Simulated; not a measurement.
# Pt8Be4Si4, r2SCAN: a self-consistent calculation at fixed positions

Program: an electronic-structure code (development build), plane waves with its own PAW datasets. The cell is a known structure type with other elements put in, at an estimated volume. It was generated, and needn't be a real material.

## Input

Lengths are in Å, energies in eV and positions fractional. Keys for the starting density, mixing and convergence are left out.

```yaml
crystal:
  lattice:
    - [5.511159, 0.0, 0.0]
    - [0.0, 6.363799, 0.0]
    - [0.0, 0.0, 5.175639]
  atoms:
    - { symbol: Pt, position: [0.083, 0.125, 0.376] }
    - { symbol: Pt, position: [0.917, 0.875, 0.876] }
    - { symbol: Pt, position: [0.417, 0.625, 0.876] }
    - { symbol: Pt, position: [0.583, 0.375, 0.376] }
    - { symbol: Be, position: [0.083, 0.625, 0.0] }
    - { symbol: Be, position: [0.917, 0.375, 0.5] }
    - { symbol: Be, position: [0.417, 0.125, 0.5] }
    - { symbol: Be, position: [0.583, 0.875, 0.0] }
    - { symbol: Pt, position: [0.083, 0.625, 0.376] }
    - { symbol: Pt, position: [0.917, 0.375, 0.876] }
    - { symbol: Pt, position: [0.417, 0.125, 0.876] }
    - { symbol: Pt, position: [0.583, 0.875, 0.376] }
    - { symbol: Si, position: [0.083, 0.125, 0.0] }
    - { symbol: Si, position: [0.917, 0.875, 0.5] }
    - { symbol: Si, position: [0.417, 0.625, 0.5] }
    - { symbol: Si, position: [0.583, 0.375, 0.0] }
kpoints:
  mp_grid: { grid: [3, 3, 4], shift: [0.0, 0.5, 0.5] }
magnetization:
  spin_polarized: false
scf:
  occupations: { method: fermi_dirac }
  lower_state_search: "off"
hamiltonian:
  pseudopotentials: { kind: paw }
  xc: r2scan
basis:
  ecutwfc: 500
```

## Result

- Free energy: -103193.8199 eV per cell, -6449.6137 eV per atom (its zero depends on the PAW datasets)
- Energy extrapolated to zero smearing: -103193.7813 eV per cell
- Valence electrons: 168
- k-points at the start of the run: 8
- Spin: not polarised

Electrons near each atom are the smooth valence density's integral over a sphere (radii in Å: Pt 1.40, Be 1.31, Si 1.40). The spheres may overlap, only waves up to 11 Å⁻¹ are summed, and the values aren't ionic charges.

| Atom | Electrons |
|---|---|
| Pt 1 | 18.20 |
| Pt 2 | 18.20 |
| Pt 3 | 18.20 |
| Pt 4 | 18.20 |
| Be 5 | 4.91 |
| Be 6 | 4.91 |
| Be 7 | 4.91 |
| Be 8 | 4.91 |
| Pt 9 | 18.19 |
| Pt 10 | 18.19 |
| Pt 11 | 18.19 |
| Pt 12 | 18.19 |
| Si 13 | 7.94 |
| Si 14 | 7.94 |
| Si 15 | 7.94 |
| Si 16 | 7.94 |

Long-wave Fourier components of the smooth valence density, as its integral over the cell times exp(-iG·r), in electrons:

| h k l | d, Å | Re | Im |
|---|---|---|---|
| 1 1 0 | 4.166 | 2.45 | 0.00 |
| 1 -1 0 | 4.166 | 2.45 | 0.00 |
| 0 1 1 | 4.015 | 0.01 | -2.68 |
| 0 1 -1 | 4.015 | -0.01 | -2.68 |
| 1 1 1 | 3.245 | -0.06 | -0.88 |
| 1 1 -1 | 3.245 | 0.06 | -0.88 |
| 1 -1 1 | 3.245 | -0.06 | -0.88 |
| 1 -1 -1 | 3.245 | 0.06 | -0.88 |
| 1 2 0 | 2.756 | -43.0 | 0.00 |
| 1 -2 0 | 2.756 | 43.0 | 0.00 |
| 2 0 0 | 2.756 | 43.4 | 0.00 |
| 0 0 2 | 2.588 | 5.87 | 74.9 |
| 2 1 0 | 2.529 | -0.26 | 0.00 |
| 2 -1 0 | 2.529 | 0.26 | 0.00 |

This state isn't known to be the ground state.
